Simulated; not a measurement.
# Bi2O4IHf, a composed functional: a self-consistent calculation at fixed positions

Program: an electronic-structure code (development build), plane waves with its own PAW datasets. The cell is a known structure type with other elements put in, then strained and with its atoms displaced. It was generated, and needn't be a real material.

## Input

Lengths are in Å, energies in eV and positions fractional. Keys for the starting density, mixing and convergence are left out.

```yaml
crystal:
  lattice:
    - [3.901128, -0.066043, 0.127158]
    - [-0.066043, 3.944708, -0.005499]
    - [0.309832, -0.013399, 9.339201]
  atoms:
    - { symbol: Bi, position: [0.476676, 0.481882, 0.75037] }
    - { symbol: Bi, position: [0.477951, 0.475344, 0.257989] }
    - { symbol: O, position: [0.494134, 0.973447, 0.843687] }
    - { symbol: O, position: [0.016618, 0.48621, 0.840546] }
    - { symbol: O, position: [0.457667, 0.044724, 0.120026] }
    - { symbol: O, position: [0.956486, 0.501517, 0.138127] }
    - { symbol: I, position: [0.981013, 0.972053, 0.485384] }
    - { symbol: Hf, position: [0.02672, 0.977181, 0.97881] }
kpoints:
  mp_grid: { grid: [5, 5, 2], shift: [0.0, 0.0, 0.5] }
magnetization:
  spin_polarized: false
scf:
  occupations: { method: fermi_dirac }
  lower_state_search: "off"
hamiltonian:
  pseudopotentials: { kind: paw }
  xc:
    exchange: { pbe: { weight: 1.0, kappa: 1.251, mu: 0.2674 } }
    correlation: { pbe: { weight: 1.0, beta: 0.0717 } }
basis:
  ecutwfc: 420
```

## Result

- Free energy: -50631.7756 eV per cell, -6328.9720 eV per atom (its zero depends on the PAW datasets)
- Energy extrapolated to zero smearing: -50631.7210 eV per cell
- Valence electrons: 97
- k-points at the start of the run: 25
- Spin: not polarised

Electrons near each atom are the smooth valence density's integral over a sphere (radii in Å: Bi 1.40, O 0.95, I 1.40, Hf 1.40). The spheres may overlap, only waves up to 11 Å⁻¹ are summed, and the values aren't ionic charges.

| Atom | Electrons |
|---|---|
| Bi 1 | 13.13 |
| Bi 2 | 12.77 |
| O 3 | 5.79 |
| O 4 | 5.83 |
| O 5 | 5.69 |
| O 6 | 5.68 |
| I 7 | 15.15 |
| Hf 8 | 23.72 |

Long-wave Fourier components of the smooth valence density, as its integral over the cell times exp(-iG·r), in electrons:

| h k l | d, Å | Re | Im |
|---|---|---|---|
| 0 0 1 | 9.324 | 22.2 | 3.10 |
| 0 0 2 | 4.662 | 7.09 | 8.30 |
| 0 1 0 | 3.943 | 12.0 | 1.39 |
| 1 0 0 | 3.893 | 12.2 | -5.35 |
| 1 0 1 | 3.679 | 8.48 | -3.99 |
| 0 1 -1 | 3.633 | 9.91 | -1.77 |
| 0 1 1 | 3.630 | 6.44 | 1.76 |
| 1 0 -1 | 3.511 | 5.88 | -5.93 |
| 0 0 3 | 3.108 | -8.46 | -0.45 |
| 1 0 2 | 3.090 | 43.0 | 6.23 |
| 0 1 -2 | 3.012 | 45.6 | 0.28 |
| 0 1 2 | 3.009 | 40.8 | 11.7 |
| 1 0 -2 | 2.896 | 38.2 | -4.82 |
| 1 -1 0 | 2.818 | 23.6 | -7.66 |

This state isn't known to be the ground state.
